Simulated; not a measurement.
# WFeBa2O6, r2SCAN: a self-consistent calculation at fixed positions

Program: an electronic-structure code (development build), plane waves with its own PAW datasets. The cell is a known structure type with other elements put in, then strained and with its atoms displaced. It was generated, and needn't be a real material.

## Input

Lengths are in Å, energies in eV and positions fractional. Keys for the starting density, mixing and convergence are left out.

```yaml
crystal:
  lattice:
    - [-0.033438, 4.066113, 4.210685]
    - [4.013688, 0.086732, 4.090515]
    - [4.072367, 4.004621, 0.028053]
  atoms:
    - { symbol: W, position: [0.965112, 0.999819, 0.017973] }
    - { symbol: Fe, position: [0.515586, 0.487349, 0.493777] }
    - { symbol: Ba, position: [0.2229, 0.233186, 0.265624] }
    - { symbol: Ba, position: [0.73673, 0.736508, 0.760606] }
    - { symbol: O, position: [0.747443, 0.235086, 0.246696] }
    - { symbol: O, position: [0.210077, 0.780795, 0.219386] }
    - { symbol: O, position: [0.192895, 0.774449, 0.773401] }
    - { symbol: O, position: [0.761042, 0.234464, 0.777571] }
    - { symbol: O, position: [0.232296, 0.232745, 0.734262] }
    - { symbol: O, position: [0.787832, 0.762921, 0.225626] }
kpoints:
  mp_grid: { grid: [4, 4, 4], shift: [0.5, 0.0, 0.0] }
magnetization:
  spin_polarized: false
scf:
  occupations: { method: fermi_dirac, width: 0.0789 }
  lower_state_search: "off"
hamiltonian:
  pseudopotentials: { kind: paw }
  xc: r2scan
basis:
  ecutwfc: 500
```

## Result

- Free energy: -30230.9644 eV per cell, -3023.0964 eV per atom (its zero depends on the PAW datasets)
- Energy extrapolated to zero smearing: -30230.9643 eV per cell
- Valence electrons: 86
- k-points at the start of the run: 32
- Spin: not polarised

Electrons near each atom are the smooth valence density's integral over a sphere (radii in Å: W 1.40, Fe 1.40, Ba 1.40, O 0.95). The spheres may overlap, only waves up to 11 Å⁻¹ are summed, and the values aren't ionic charges.

| Atom | Electrons |
|---|---|
| W 1 | 14.55 |
| Fe 2 | 15.31 |
| Ba 3 | 7.40 |
| Ba 4 | 7.40 |
| O 5 | 5.81 |
| O 6 | 5.85 |
| O 7 | 5.77 |
| O 8 | 5.88 |
| O 9 | 5.70 |
| O 10 | 5.94 |

Long-wave Fourier components of the smooth valence density, as its integral over the cell times exp(-iG·r), in electrons:

| h k l | d, Å | Re | Im |
|---|---|---|---|
| 1 0 0 | 4.771 | 2.44 | 3.82 |
| 1 1 1 | 4.721 | 1.20 | 1.01 |
| 0 0 1 | 4.676 | -0.52 | -1.52 |
| 0 1 0 | 4.588 | 0.62 | -1.20 |
| 1 1 0 | 4.134 | 22.4 | 2.04 |
| 0 1 1 | 4.059 | 22.0 | 2.39 |
| 1 0 1 | 3.990 | 22.4 | 0.70 |
| 1 0 -1 | 2.929 | 15.9 | 2.33 |
| 2 1 1 | 2.925 | 16.1 | 4.24 |
| 1 2 1 | 2.864 | 15.6 | 2.04 |
| 1 1 2 | 2.855 | 15.5 | 1.93 |
| 1 -1 0 | 2.836 | 15.7 | -3.97 |
| 0 1 -1 | 2.820 | 15.4 | 4.04 |
| 2 1 0 | 2.520 | -5.76 | 4.75 |

This state isn't known to be the ground state.
